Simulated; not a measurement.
# S4GaYCd, a composed functional: a self-consistent calculation at fixed positions

Program: an electronic-structure code (development build), plane waves with its own PAW datasets. The cell is a known structure type with other elements put in, at an estimated volume. It was generated, and needn't be a real material.

## Input

Lengths are in Å, energies in eV and positions fractional. Keys for the starting density, mixing and convergence are left out.

```yaml
crystal:
  lattice:
    - [3.990067, 0.0, 0.0]
    - [-1.995034, 3.4555, 0.0]
    - [0.0, 0.0, 12.968992]
  atoms:
    - { symbol: S, position: [0.0, 0.0, 0.342] }
    - { symbol: S, position: [0.3333, 0.6667, 0.102] }
    - { symbol: Ga, position: [0.3333, 0.6667, 0.286] }
    - { symbol: "Y", position: [0.3333, 0.6667, 0.804] }
    - { symbol: Cd, position: [0.0, 0.0, 0.537] }
    - { symbol: S, position: [0.6667, 0.3333, 0.923] }
    - { symbol: S, position: [0.3333, 0.6667, 0.611] }
kpoints:
  mp_grid: { grid: [3, 3, 1], shift: [0, 0, 0] }
magnetization:
  spin_polarized: false
scf:
  occupations: { method: fermi_dirac }
hamiltonian:
  pseudopotentials: { kind: paw }
  xc: { exchange: pbesol, correlation: pbesol, exx: { coeff: 0.135 } }
total_charge: -1
basis:
  ecutwfc: 420
```

## Result

The hybrid ran on the mesh above. Its free energy and density were then corrected to a 5×5×2 mesh, by adding the change that a PBEsol run showed between the two meshes.

- Free energy: -19298.9181 eV per cell, -2756.9883 eV per atom (its zero depends on the PAW datasets)
- Valence electrons: 69
- k-points at the start of the run: 4
- Spin: not polarised

Electrons near each atom are the smooth valence density's integral over a sphere (radii in Å: S 1.32, Ga 1.40, Y 1.40, Cd 1.40). The spheres may overlap, only waves up to 11 Å⁻¹ are summed, and the values aren't ionic charges.

| Atom | Electrons |
|---|---|
| S 1 | 5.41 |
| S 2 | 5.10 |
| Ga 3 | 12.05 |
| Y 4 | 8.92 |
| Cd 5 | 18.87 |
| S 6 | 5.24 |
| S 7 | 5.53 |

Long-wave Fourier components of the smooth valence density, as its integral over the cell times exp(-iG·r), in electrons:

| h k l | d, Å | Re | Im |
|---|---|---|---|
| 0 0 1 | 12.969 | -16.0 | 0.04 |
| 0 0 2 | 6.484 | 1.84 | 1.41 |
| 0 0 3 | 4.323 | -7.10 | 17.7 |
| 1 -1 0 | 3.455 | 5.14 | 16.4 |
| 0 1 0 | 3.455 | 5.16 | 16.4 |
| 1 0 0 | 3.455 | 5.16 | -16.4 |
| 1 -1 1 | 3.339 | -12.5 | -0.78 |
| 1 -1 -1 | 3.339 | -21.3 | -4.32 |
| 0 1 1 | 3.339 | -12.5 | -0.78 |
| 0 1 -1 | 3.339 | -21.3 | -4.32 |
| 1 0 1 | 3.339 | -21.3 | 4.32 |
| 1 0 -1 | 3.339 | -12.5 | 0.78 |
| 0 0 4 | 3.242 | 6.65 | -26.2 |
| 1 -1 2 | 3.050 | 16.2 | -16.7 |

This state isn't known to be the ground state.
